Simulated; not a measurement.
# GeGaHSi, a composed functional: a self-consistent calculation at fixed positions

Program: an electronic-structure code (development build), plane waves with its own PAW datasets. The cell is a known structure type with other elements put in, then strained and with its atoms displaced. It was generated, and needn't be a real material.

## Input

Lengths are in Å, energies in eV and positions fractional. Keys for the starting density, mixing and convergence are left out.

```yaml
crystal:
  lattice:
    - [1.920475, 3.283233, 0.012235]
    - [-1.89396, 3.267924, 0.01451]
    - [-0.002718, 0.018444, 4.595065]
  atoms:
    - { symbol: Ge, position: [0.995515, 0.004553, 0.984158] }
    - { symbol: Ga, position: [0.668646, 0.668354, 0.545446] }
    - { symbol: H, position: [0.679417, 0.6563, 0.914986] }
    - { symbol: Si, position: [0.336001, 0.340733, 0.43606] }
kpoints:
  mp_grid: { grid: [3, 3, 2], shift: [0, 0, 0] }
magnetization:
  spin_polarized: false
scf:
  occupations: { method: fermi_dirac, width: 0.087 }
hamiltonian:
  pseudopotentials: { kind: paw }
  xc:
    exchange: pbe
    correlation: pbe
    exx: { coeff: 0.493, omega: 0.193 }
basis:
  ecutwfc: 420
```

## Result

The hybrid ran on the mesh above. Its free energy and density were then corrected to a 5×6×4 mesh, by adding the change that a PBE run showed between the two meshes.

- Free energy: -8730.6542 eV per cell, -2182.6635 eV per atom (its zero depends on the PAW datasets)
- Valence electrons: 32
- k-points at the start of the run: 10
- Spin: not polarised

Electrons near each atom are the smooth valence density's integral over a sphere (radii in Å: Ge 1.40, Ga 1.40, H 0.66, Si 1.40). The spheres may overlap, only waves up to 11 Å⁻¹ are summed, and the values aren't ionic charges.

| Atom | Electrons |
|---|---|
| Ge 1 | 12.46 |
| Ga 2 | 12.67 |
| H 3 | 0.66 |
| Si 4 | 3.63 |

Long-wave Fourier components of the smooth valence density, as its integral over the cell times exp(-iG·r), in electrons:

| h k l | d, Å | Re | Im |
|---|---|---|---|
| 0 0 1 | 4.595 | -0.44 | 3.72 |
| 1 0 0 | 3.308 | 4.34 | 8.09 |
| 0 1 0 | 3.285 | 4.18 | 7.47 |
| 1 1 0 | 3.275 | 4.09 | -7.54 |
| 1 0 1 | 2.688 | 10.4 | -6.10 |
| 1 0 -1 | 2.681 | 15.6 | -5.57 |
| 0 1 1 | 2.679 | 10.4 | -6.68 |
| 1 1 1 | 2.677 | 15.7 | 5.53 |
| 0 1 -1 | 2.666 | 15.5 | -6.06 |
| 1 1 -1 | 2.657 | 10.5 | 6.31 |
| 0 0 2 | 2.297 | 15.0 | -1.88 |
| 1 -1 0 | 1.907 | 14.0 | 0.31 |
| 2 1 0 | 1.902 | 13.9 | -0.08 |
| 1 0 2 | 1.890 | 6.69 | 8.25 |

This state isn't known to be the ground state.
